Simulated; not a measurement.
# Rb, a composed functional: a self-consistent calculation at fixed positions

Program: an electronic-structure code (development build), plane waves with its own PAW datasets. The cell is a known structure type with other elements put in, at an estimated volume. It was generated, and needn't be a real material.

## Input

Lengths are in Å, energies in eV and positions fractional. Keys for the starting density, mixing and convergence are left out.

```yaml
crystal:
  lattice:
    - [0.0, 3.194618, 3.194618]
    - [3.194618, 0.0, 3.194618]
    - [3.194618, 3.194618, 0.0]
  atoms:
    - { symbol: Rb, position: [0.0, 0.0, 0.0] }
kpoints:
  mp_grid: { grid: [5, 5, 5], shift: [0.0, 0.0, 0.0] }
magnetization:
  spin_polarized: false
scf:
  occupations: { method: fermi_dirac }
  lower_state_search: "off"
hamiltonian:
  pseudopotentials: { kind: paw }
  xc: { exchange: rpbe, correlation: lda }
basis:
  ecutwfc: 420
```

## Result

- Free energy: -3316.1355 eV per cell, -3316.1355 eV per atom (its zero depends on the PAW datasets)
- Energy extrapolated to zero smearing: -3316.1296 eV per cell
- Valence electrons: 9
- k-points at the start of the run: 10
- Spin: not polarised

Electrons near each atom are the smooth valence density's integral over a sphere (radii in Å: Rb 1.40). The spheres may overlap, only waves up to 11 Å⁻¹ are summed, and the values aren't ionic charges.

| Atom | Electrons |
|---|---|
| Rb 1 | 7.46 |

Long-wave Fourier components of the smooth valence density, as its integral over the cell times exp(-iG·r), in electrons:

| h k l | d, Å | Re | Im |
|---|---|---|---|
| 1 1 1 | 3.689 | 5.16 | 0.00 |
| 0 0 1 | 3.689 | 5.16 | 0.00 |
| 0 1 0 | 3.689 | 5.16 | 0.00 |
| 1 0 0 | 3.689 | 5.16 | 0.00 |
| 0 1 1 | 3.195 | 4.51 | 0.00 |
| 1 0 1 | 3.195 | 4.51 | 0.00 |
| 1 1 0 | 3.195 | 4.51 | 0.00 |
| 1 1 2 | 2.259 | 2.57 | 0.00 |
| 1 2 1 | 2.259 | 2.57 | 0.00 |
| 1 -1 0 | 2.259 | 2.57 | 0.00 |
| 2 1 1 | 2.259 | 2.57 | 0.00 |
| 0 1 -1 | 2.259 | 2.57 | 0.00 |
| 1 0 -1 | 2.259 | 2.57 | 0.00 |
| 0 1 2 | 1.926 | 1.64 | 0.00 |

This state isn't known to be the ground state.
